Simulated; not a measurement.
# H6MnRb2Y, PBE: a self-consistent calculation at fixed positions

Program: an electronic-structure code (development build), plane waves with its own PAW datasets. The cell is a known structure type with other elements put in, at an estimated volume. It was generated, and needn't be a real material.

## Input

Lengths are in Å, energies in eV and positions fractional. Keys for the starting density, mixing and convergence are left out.

```yaml
crystal:
  lattice:
    - [0.0, 5.738122, 0.0]
    - [5.738122, 0.0, 0.0]
    - [2.869061, 2.869061, -4.200519]
  atoms:
    - { symbol: H, position: [0.231, 0.231, 0.538] }
    - { symbol: H, position: [0.769, 0.769, 0.462] }
    - { symbol: Mn, position: [0.0, 0.0, 0.0] }
    - { symbol: Rb, position: [0.75, 0.25, 0.5] }
    - { symbol: Rb, position: [0.25, 0.75, 0.5] }
    - { symbol: H, position: [0.221, 0.221, 0.0] }
    - { symbol: H, position: [0.221, 0.779, 0.0] }
    - { symbol: H, position: [0.779, 0.779, 0.0] }
    - { symbol: H, position: [0.779, 0.221, 0.0] }
    - { symbol: "Y", position: [0.5, 0.5, 0.0] }
kpoints:
  mp_grid: { grid: [4, 4, 4], shift: [0.0, 0.0, 0.5] }
magnetization:
  spin_polarized: false
scf:
  occupations: { method: fermi_dirac }
  lower_state_search: "off"
hamiltonian:
  pseudopotentials: { kind: paw }
  xc: pbe
basis:
  ecutwfc: 420
```

## Result

- Free energy: -14377.0591 eV per cell, -1437.7059 eV per atom (its zero depends on the PAW datasets)
- Energy extrapolated to zero smearing: -14377.0117 eV per cell
- Valence electrons: 50
- k-points at the start of the run: 11
- Spin: not polarised

Electrons near each atom are the smooth valence density's integral over a sphere (radii in Å: H 0.66, Mn 1.40, Rb 1.40, Y 1.40). The spheres may overlap, only waves up to 11 Å⁻¹ are summed, and the values aren't ionic charges.

| Atom | Electrons |
|---|---|
| H 1 | 0.65 |
| H 2 | 0.65 |
| Mn 3 | 14.45 |
| Rb 4 | 7.52 |
| Rb 5 | 7.52 |
| H 6 | 0.67 |
| H 7 | 0.67 |
| H 8 | 0.67 |
| H 9 | 0.67 |
| Y 10 | 8.79 |

Long-wave Fourier components of the smooth valence density, as its integral over the cell times exp(-iG·r), in electrons:

| h k l | d, Å | Re | Im |
|---|---|---|---|
| 0 1 0 | 4.738 | 6.08 | 0.00 |
| 0 1 1 | 4.738 | 6.08 | 0.00 |
| 1 0 0 | 4.738 | 6.08 | 0.00 |
| 1 0 1 | 4.738 | 6.08 | 0.00 |
| 0 0 1 | 4.200 | 9.50 | 0.00 |
| 1 1 1 | 4.058 | 9.49 | 0.00 |
| 1 -1 0 | 4.058 | 9.49 | 0.00 |
| 1 1 0 | 2.918 | 21.9 | 0.00 |
| 1 1 2 | 2.918 | 21.9 | 0.00 |
| 1 -1 1 | 2.918 | 21.9 | 0.00 |
| 1 -1 -1 | 2.918 | 21.9 | 0.00 |
| 0 2 1 | 2.869 | 21.6 | 0.00 |
| 2 0 1 | 2.869 | 21.6 | 0.00 |
| 0 1 2 | 2.517 | 4.94 | 0.00 |

This state isn't known to be the ground state.
